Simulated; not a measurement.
# Nd4Pb2Zn10, a composed functional: a self-consistent calculation at fixed positions

Program: an electronic-structure code (development build), plane waves with its own PAW datasets. The cell is strained, with displaced atoms. It was generated, and needn't be a real material.

## Input

Lengths are in Å, energies in eV and positions fractional. Keys for the starting density, mixing and convergence are left out.

```yaml
crystal:
  lattice:
    - [4.302554, -0.118907, -0.117024]
    - [2.372885, -8.204385, -0.103206]
    - [0.239295, -0.049037, -8.953878]
  atoms:
    - { symbol: Nd, position: [0.841082, 0.393547, 0.748232] }
    - { symbol: Nd, position: [0.17125, 0.618925, 0.252456] }
    - { symbol: Nd, position: [0.979529, 0.00287, 0.983247] }
    - { symbol: Nd, position: [0.034063, 0.003664, 0.496377] }
    - { symbol: Pb, position: [0.490596, 0.096253, 0.75374] }
    - { symbol: Pb, position: [0.581295, 0.910862, 0.254175] }
    - { symbol: Zn, position: [0.128186, 0.645967, 0.890862] }
    - { symbol: Zn, position: [0.835395, 0.379391, 0.391872] }
    - { symbol: Zn, position: [0.792083, 0.391143, 0.100912] }
    - { symbol: Zn, position: [0.210265, 0.621613, 0.591633] }
    - { symbol: Zn, position: [0.365017, 0.308283, 0.010754] }
    - { symbol: Zn, position: [0.652444, 0.69548, 0.475601] }
    - { symbol: Zn, position: [0.675061, 0.660729, 0.012155] }
    - { symbol: Zn, position: [0.347104, 0.322581, 0.522032] }
    - { symbol: Zn, position: [0.599202, 0.759933, 0.756427] }
    - { symbol: Zn, position: [0.411988, 0.232854, 0.227833] }
kpoints:
  mp_grid: { grid: [5, 3, 2], shift: [0.0, 0.0, 0.5] }
magnetization:
  spin_polarized: false
scf:
  occupations: { method: fermi_dirac }
  lower_state_search: standard
hamiltonian:
  pseudopotentials: { kind: paw }
  xc: { exchange: r2scan, correlation: pbe }
basis:
  ecutwfc: 500
```

## Result

- Free energy: -86458.0761 eV per cell, -5403.6298 eV per atom (its zero depends on the PAW datasets)
- Energy extrapolated to zero smearing: -86457.3534 eV per cell
- Valence electrons: 204
- k-points at the start of the run: 15
- Spin: not polarised

Electrons near each atom are the smooth valence density's integral over a sphere (radii in Å: Nd 1.40, Pb 1.40, Zn 1.40). The spheres may overlap, only waves up to 11 Å⁻¹ are summed, and the values aren't ionic charges.

| Atom | Electrons |
|---|---|
| Nd 1 | 11.58 |
| Nd 2 | 11.61 |
| Nd 3 | 11.54 |
| Nd 4 | 11.53 |
| Pb 5 | 12.34 |
| Pb 6 | 12.38 |
| Zn 7 | 11.58 |
| Zn 8 | 11.43 |
| Zn 9 | 11.61 |
| Zn 10 | 11.47 |
| Zn 11 | 11.78 |
| Zn 12 | 11.60 |
| Zn 13 | 11.68 |
| Zn 14 | 11.50 |
| Zn 15 | 11.41 |
| Zn 16 | 11.64 |

Long-wave Fourier components of the smooth valence density, as its integral over the cell times exp(-iG·r), in electrons:

| h k l | d, Å | Re | Im |
|---|---|---|---|
| 0 0 1 | 8.944 | 1.37 | -1.18 |
| 0 1 0 | 8.136 | -22.0 | 1.20 |
| 0 1 1 | 6.045 | -9.33 | -0.43 |
| 0 1 -1 | 5.992 | 9.09 | -3.80 |
| 0 0 2 | 4.472 | 9.82 | -0.15 |
| 1 1 0 | 4.208 | -17.2 | 4.03 |
| 1 0 0 | 4.096 | -13.2 | 6.39 |
| 0 2 0 | 4.068 | -15.6 | -2.80 |
| 0 1 2 | 3.933 | -20.2 | 4.69 |
| 0 1 -2 | 3.905 | -1.15 | -5.44 |
| 1 1 1 | 3.890 | 0.66 | 5.33 |
| 1 0 1 | 3.795 | 2.49 | 9.32 |
| 1 1 -1 | 3.730 | -3.36 | 2.74 |
| 0 2 1 | 3.715 | 16.6 | -3.95 |

This state isn't known to be the ground state.
